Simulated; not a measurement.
# Ru2C2, RPBE: a self-consistent calculation at fixed positions

Program: an electronic-structure code (development build), plane waves with its own PAW datasets. The cell is a known structure type with other elements put in, at an estimated volume. It was generated, and needn't be a real material.

## Input

Lengths are in Å, energies in eV and positions fractional. Keys for the starting density, mixing and convergence are left out.

```yaml
crystal:
  lattice:
    - [3.16075601, 0.0, 0.0]
    - [1.58037852, -3.99606059, 0.0]
    - [0.0, 0.0, -3.20506133]
  atoms:
    - { symbol: Ru, position: [0.146, 0.708, 0.75] }
    - { symbol: Ru, position: [0.854, 0.292, 0.25] }
    - { symbol: C, position: [0.44, 0.12, 0.75] }
    - { symbol: C, position: [0.56, 0.88, 0.25] }
kpoints:
  mp_grid: { grid: [6, 5, 6], shift: [0.0, 0.5, 0.5] }
magnetization:
  spin_polarized: false
scf:
  occupations: { method: fermi_dirac, width: 0.0127 }
  lower_state_search: "off"
hamiltonian:
  pseudopotentials: { kind: paw }
  xc: rpbe
basis:
  ecutwfc: 420
```

## Result

- Free energy: -12270.5128 eV per cell, -3067.6282 eV per atom (its zero depends on the PAW datasets)
- Energy extrapolated to zero smearing: -12270.5114 eV per cell
- Valence electrons: 40
- k-points at the start of the run: 48
- Spin: not polarised

Electrons near each atom are the smooth valence density's integral over a sphere (radii in Å: Ru 1.40, C 1.06). The spheres may overlap, only waves up to 11 Å⁻¹ are summed, and the values aren't ionic charges.

| Atom | Electrons |
|---|---|
| Ru 1 | 15.35 |
| Ru 2 | 15.35 |
| C 3 | 3.71 |
| C 4 | 3.71 |

Long-wave Fourier components of the smooth valence density, as its integral over the cell times exp(-iG·r), in electrons:

| h k l | d, Å | Re | Im |
|---|---|---|---|
| 0 1 0 | 3.996 | -2.06 | 0.00 |
| 1 0 0 | 2.939 | 7.50 | 0.00 |
| 1 1 0 | 2.939 | 7.50 | 0.00 |
| 0 1 1 | 2.500 | -12.9 | 0.00 |
| 0 1 -1 | 2.500 | 12.9 | 0.00 |
| 1 0 1 | 2.166 | 11.4 | 0.00 |
| 1 0 -1 | 2.166 | -11.4 | 0.00 |
| 1 1 1 | 2.166 | -11.4 | 0.00 |
| 1 1 -1 | 2.166 | 11.4 | 0.00 |
| 1 2 0 | 2.037 | -12.0 | 0.00 |
| 1 -1 0 | 2.037 | -12.0 | 0.00 |
| 0 2 0 | 1.998 | -10.0 | 0.00 |
| 1 2 1 | 1.719 | -4.59 | 0.00 |
| 1 2 -1 | 1.719 | 4.59 | 0.00 |

This state isn't known to be the ground state.
